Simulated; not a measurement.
# CoCeGe3P, r2SCAN: a self-consistent calculation at fixed positions

Program: an electronic-structure code (development build), plane waves with its own PAW datasets. The cell is a crystal's, with a point defect. It was generated, and needn't be a real material.

## Input

Lengths are in Å, energies in eV and positions fractional. Keys for the starting density, mixing and convergence are left out.

```yaml
crystal:
  lattice:
    - [0.082054, 4.527568, -0.014896]
    - [4.616466, 0.082054, -0.035027]
    - [2.389118, 2.321761, -5.297356]
  atoms:
    - { symbol: Co, position: [0.002248, 0.00278, 0.997284] }
    - { symbol: Ce, position: [0.340456, 0.336853, 0.332957] }
    - { symbol: Ge, position: [0.770297, 0.77255, 0.45843] }
    - { symbol: Ge, position: [0.601532, 0.096409, 0.801391] }
    - { symbol: Ge, position: [0.108542, 0.600589, 0.804533] }
    - { symbol: P, position: [0.562136, 0.516011, 0.782966] }
kpoints:
  mp_grid: { grid: [4, 4, 4], shift: [0.5, 0.0, 0.5] }
magnetization:
  spin_polarized: false
scf:
  occupations: { method: fermi_dirac }
  lower_state_search: standard
hamiltonian:
  pseudopotentials: { kind: paw }
  xc: r2scan
basis:
  ecutwfc: 500
```

## Result

- Free energy: -25383.2767 eV per cell, -4230.5461 eV per atom (its zero depends on the PAW datasets)
- Energy extrapolated to zero smearing: -25383.1442 eV per cell
- Valence electrons: 76
- k-points at the start of the run: 32
- Spin: not polarised

Electrons near each atom are the smooth valence density's integral over a sphere (radii in Å: Co 1.39, Ce 1.40, Ge 1.40, P 1.39). The spheres may overlap, only waves up to 11 Å⁻¹ are summed, and the values aren't ionic charges.

| Atom | Electrons |
|---|---|
| Co 1 | 16.69 |
| Ce 2 | 9.18 |
| Ge 3 | 13.80 |
| Ge 4 | 13.63 |
| Ge 5 | 13.42 |
| P 6 | 6.67 |

Long-wave Fourier components of the smooth valence density, as its integral over the cell times exp(-iG·r), in electrons:

| h k l | d, Å | Re | Im |
|---|---|---|---|
| 0 0 1 | 5.272 | 8.10 | 16.4 |
| 0 1 1 | 4.250 | 11.3 | -7.59 |
| 0 1 0 | 4.204 | 9.68 | 5.59 |
| 1 0 1 | 4.168 | 11.5 | -8.10 |
| 1 0 0 | 4.149 | 9.10 | 5.95 |
| 1 1 1 | 3.290 | 9.72 | 1.92 |
| 1 -1 0 | 3.174 | 9.92 | 0.29 |
| 0 1 2 | 2.816 | 13.6 | 7.93 |
| 1 1 2 | 2.810 | -6.91 | -21.7 |
| 1 0 2 | 2.784 | 14.3 | 7.74 |
| 0 1 -1 | 2.776 | 12.2 | -7.50 |
| 1 1 0 | 2.772 | -2.44 | 22.5 |
| 1 0 -1 | 2.768 | 12.5 | -7.53 |
| 1 -1 -1 | 2.727 | -4.09 | 21.4 |

This state isn't known to be the ground state.
